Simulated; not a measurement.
# NaCuO2, r2SCAN with spin-orbit coupling: a self-consistent calculation at fixed positions

Program: an electronic-structure code (development build), plane waves with its own PAW datasets. The cell is a known structure type with other elements put in, at an estimated volume. It was generated, and needn't be a real material.

## Input

Lengths are in Å, energies in eV and positions fractional. Keys for the starting density, mixing and convergence are left out.

```yaml
crystal:
  lattice:
    - [1.414717, 2.450362, 0.0]
    - [-1.414717, 2.450362, 0.0]
    - [0.0, -1.633574, 5.222152]
  atoms:
    - { symbol: Na, position: [0.0, 0.0, 0.0] }
    - { symbol: Cu, position: [0.5, 0.5, 0.5], spin: 1, spin_axis: [0.0, -0.29855, 0.95439] }
    - { symbol: O, position: [0.228, 0.228, 0.684] }
    - { symbol: O, position: [0.772, 0.772, 0.316] }
kpoints:
  mp_grid: { grid: [7, 7, 4], shift: [0.5, 0.5, 0.5] }
magnetization:
  noncollinear: true
  spin_orbit: true
scf:
  occupations: { method: methfessel_paxton, width: 0.0258 }
hamiltonian:
  pseudopotentials: { kind: paw_fr }
  xc: r2scan
basis:
  ecutwfc: 500
```

## Result

- Free energy: -9253.9427 eV per cell, -2313.4857 eV per atom (its zero depends on the PAW datasets)
- Energy extrapolated to zero smearing: -9253.9427 eV per cell
- Valence electrons: 40
- k-points at the start of the run: 56
- Spin: spinor wavefunctions
- Total spin moment of the cell: about (0.0, -0.6, 1.9) μB

Electrons near each atom are the smooth valence density's integral over a sphere (radii in Å: Na 1.40, Cu 1.40, O 0.95). The spheres may overlap, only waves up to 11 Å⁻¹ are summed, and the values aren't ionic charges. The spin moments are the program's own, under a smooth weight round each atom that overlaps its neighbours', so an atom can show some of a neighbour's spin and they needn't add up to the total.

| Atom | Electrons | Spin moment (x, y, z), μB |
|---|---|---|
| Na 1 | 8.64 | 0.00, -0.01, 0.04 |
| Cu 2 | 20.13 | 0.00, -0.35, 1.11 |
| O 3 | 5.80 | 0.00, -0.17, 0.55 |
| O 4 | 5.80 | 0.00, -0.17, 0.55 |

Long-wave Fourier components of the smooth valence density, as the integral over the cell of the density times exp(-iG·r), in electrons:

| h k l | d, Å | Re | Im |
|---|---|---|---|
| 0 0 1 | 5.222 | -13.6 | 0.00 |
| 0 0 2 | 2.611 | 14.1 | 0.00 |
| 1 1 -1 | 2.421 | -5.79 | 0.00 |
| 0 1 0 | 2.421 | -5.79 | 0.00 |
| 1 0 0 | 2.421 | -5.79 | 0.00 |
| 1 1 0 | 2.339 | 11.4 | 0.00 |
| 0 1 -1 | 2.339 | 11.4 | 0.00 |
| 1 0 -1 | 2.339 | 11.4 | 0.00 |
| 0 1 1 | 2.077 | 22.6 | 0.00 |
| 1 0 1 | 2.077 | 22.6 | 0.00 |
| 1 1 -2 | 2.077 | 22.6 | 0.00 |
| 1 1 1 | 1.930 | -2.15 | 0.00 |
| 0 1 -2 | 1.930 | -2.15 | 0.00 |
| 1 0 -2 | 1.930 | -2.15 | 0.00 |

This state isn't known to be the ground state.
